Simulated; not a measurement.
# Co2Cu4O6, PBE +U: a self-consistent calculation at fixed positions

Program: an electronic-structure code (development build), plane waves with its own PAW datasets. The cell is a known structure type with other elements put in, at an estimated volume. It was generated, and needn't be a real material.

## Input

Lengths are in Å, energies in eV and positions fractional. Keys for the starting density, mixing and convergence are left out.

```yaml
crystal:
  lattice:
    - [9.07123012, 0.0, 0.0]
    - [0.0, 3.78505156, 0.0]
    - [0.0, 0.0, 3.19565145]
  atoms:
    - { symbol: Co, position: [0.25, 0.25, 0.3433] }
    - { symbol: Co, position: [0.75, 0.75, 0.6567] }
    - { symbol: Cu, position: [0.084, 0.75, 0.8466] }
    - { symbol: Cu, position: [0.416, 0.75, 0.8466] }
    - { symbol: Cu, position: [0.584, 0.25, 0.1534] }
    - { symbol: Cu, position: [0.916, 0.25, 0.1534] }
    - { symbol: O, position: [0.079, 0.25, 0.871] }
    - { symbol: O, position: [0.421, 0.25, 0.871] }
    - { symbol: O, position: [0.579, 0.75, 0.129] }
    - { symbol: O, position: [0.921, 0.75, 0.129] }
    - { symbol: O, position: [0.25, 0.75, 0.585] }
    - { symbol: O, position: [0.75, 0.25, 0.415] }
kpoints:
  mp_grid: { grid: [2, 5, 6], shift: [0.5, 0.5, 0.0] }
magnetization:
  spin_polarized: true
scf:
  occupations: { method: fermi_dirac, width: 0.0959 }
hamiltonian:
  pseudopotentials: { kind: paw }
  xc: pbe
  hubbard:
    projectors: all-electron-ortho-atomic
    sites:
      - { species: Co, l: d, u_eff: 1.65 }
      - { species: Cu, l: d, u_eff: 6.14 }
basis:
  ecutwfc: 420
```

## Result

- Free energy: -40139.0291 eV per cell, -3344.9191 eV per atom (its zero depends on the PAW datasets)
- Energy extrapolated to zero smearing: -40139.0016 eV per cell
- Valence electrons: 146
- k-points at the start of the run: 12
- Spin: collinear
- Total spin moment of the cell: about 5.1 μB

Electrons near each atom are the smooth valence density's integral over a sphere (radii in Å: Co 1.39, Cu 1.40, O 0.95). The spheres may overlap, only waves up to 11 Å⁻¹ are summed, and the values aren't ionic charges. The spin moments are the program's own, from other spheres that don't overlap.

| Atom | Electrons | Spin moment, μB |
|---|---|---|
| Co 1 | 16.42 | 2.43 |
| Co 2 | 16.42 | 2.43 |
| Cu 3 | 20.47 | -0.10 |
| Cu 4 | 20.47 | -0.10 |
| Cu 5 | 20.47 | -0.10 |
| Cu 6 | 20.47 | -0.10 |
| O 7 | 5.79 | 0.03 |
| O 8 | 5.79 | 0.03 |
| O 9 | 5.79 | 0.03 |
| O 10 | 5.79 | 0.03 |
| O 11 | 5.88 | 0.10 |
| O 12 | 5.88 | 0.10 |

Long-wave Fourier components of the smooth valence density, as its integral over the cell times exp(-iG·r), in electrons:

| h k l | d, Å | Re | Im |
|---|---|---|---|
| 2 0 0 | 4.536 | 4.71 | 0.00 |
| 1 1 0 | 3.493 | 4.89 | 0.00 |
| 1 -1 0 | 3.493 | -4.89 | 0.00 |
| 0 0 1 | 3.196 | 24.5 | 0.00 |
| 1 0 1 | 3.014 | 13.9 | 0.00 |
| 1 0 -1 | 3.014 | -13.9 | 0.00 |
| 2 0 1 | 2.612 | 41.0 | 0.00 |
| 2 0 -1 | 2.612 | 41.0 | 0.00 |
| 0 1 1 | 2.442 | -54.3 | 0.00 |
| 0 1 -1 | 2.442 | 54.3 | 0.00 |
| 3 1 0 | 2.362 | 51.0 | 0.00 |
| 3 -1 0 | 2.362 | -51.0 | 0.00 |
| 1 1 1 | 2.358 | 15.6 | 0.00 |
| 1 1 -1 | 2.358 | 15.6 | 0.00 |

This state isn't known to be the ground state.
